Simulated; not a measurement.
# P3Ni6, PBE: a self-consistent calculation at fixed positions

Program: an electronic-structure code (development build), plane waves with its own PAW datasets. The cell is strained, with displaced atoms. It was generated, and needn't be a real material.

## Input

Lengths are in Å, energies in eV and positions fractional. Keys for the starting density, mixing and convergence are left out.

```yaml
crystal:
  lattice:
    - [2.706105, 4.980943, -0.062895]
    - [-2.974325, 5.135799, -0.09049]
    - [0.015873, -0.050941, 3.558114]
  atoms:
    - { symbol: P, position: [0.328625, 0.341666, 0.035958] }
    - { symbol: P, position: [0.668238, 0.670915, 0.016989] }
    - { symbol: Ni, position: [0.401822, 0.598612, 0.498576] }
    - { symbol: Ni, position: [0.607321, 0.978204, 0.48446] }
    - { symbol: Ni, position: [0.991016, 0.410513, 0.477508] }
    - { symbol: Ni, position: [0.74801, 0.271734, 0.010875] }
    - { symbol: Ni, position: [0.259188, 0.998447, 0.966114] }
    - { symbol: Ni, position: [0.996593, 0.735142, 0.978995] }
    - { symbol: P, position: [0.992268, 0.996299, 0.496546] }
kpoints:
  mp_grid: { grid: [4, 4, 5], shift: [0.5, 0.0, 0.0] }
magnetization:
  spin_polarized: false
scf:
  occupations: { method: gaussian, width: 0.1949 }
  lower_state_search: "off"
hamiltonian:
  pseudopotentials: { kind: paw }
  xc: pbe
basis:
  ecutwfc: 420
```

## Result

- Free energy: -37309.3014 eV per cell, -4145.4779 eV per atom (its zero depends on the PAW datasets)
- Energy extrapolated to zero smearing: -37309.2472 eV per cell
- Valence electrons: 123
- k-points at the start of the run: 40
- Spin: not polarised

Electrons near each atom are the smooth valence density's integral over a sphere (radii in Å: P 1.39, Ni 1.38). The spheres may overlap, only waves up to 11 Å⁻¹ are summed, and the values aren't ionic charges.

| Atom | Electrons |
|---|---|
| P 1 | 5.14 |
| P 2 | 5.43 |
| Ni 3 | 17.86 |
| Ni 4 | 17.89 |
| Ni 5 | 17.87 |
| Ni 6 | 18.34 |
| Ni 7 | 18.31 |
| Ni 8 | 18.45 |
| P 9 | 5.21 |

Long-wave Fourier components of the smooth valence density, as its integral over the cell times exp(-iG·r), in electrons:

| h k l | d, Å | Re | Im |
|---|---|---|---|
| 0 1 0 | 5.064 | 1.53 | 3.44 |
| 1 1 0 | 5.051 | 2.45 | -2.88 |
| 1 0 0 | 4.838 | 5.39 | 2.13 |
| 0 0 1 | 3.557 | 2.05 | -0.47 |
| 1 2 0 | 2.966 | -30.5 | -3.84 |
| 1 1 -1 | 2.949 | 16.0 | -2.32 |
| 0 1 -1 | 2.941 | 19.3 | -5.88 |
| 0 1 1 | 2.881 | 12.0 | 1.09 |
| 1 0 -1 | 2.875 | 12.8 | -1.87 |
| 1 1 1 | 2.869 | 17.4 | 0.78 |
| 1 0 1 | 2.856 | 21.6 | 0.26 |
| 1 -1 0 | 2.837 | -26.7 | 0.34 |
| 2 1 0 | 2.830 | -25.5 | -0.51 |
| 0 2 0 | 2.532 | 9.63 | 4.27 |

This state isn't known to be the ground state.
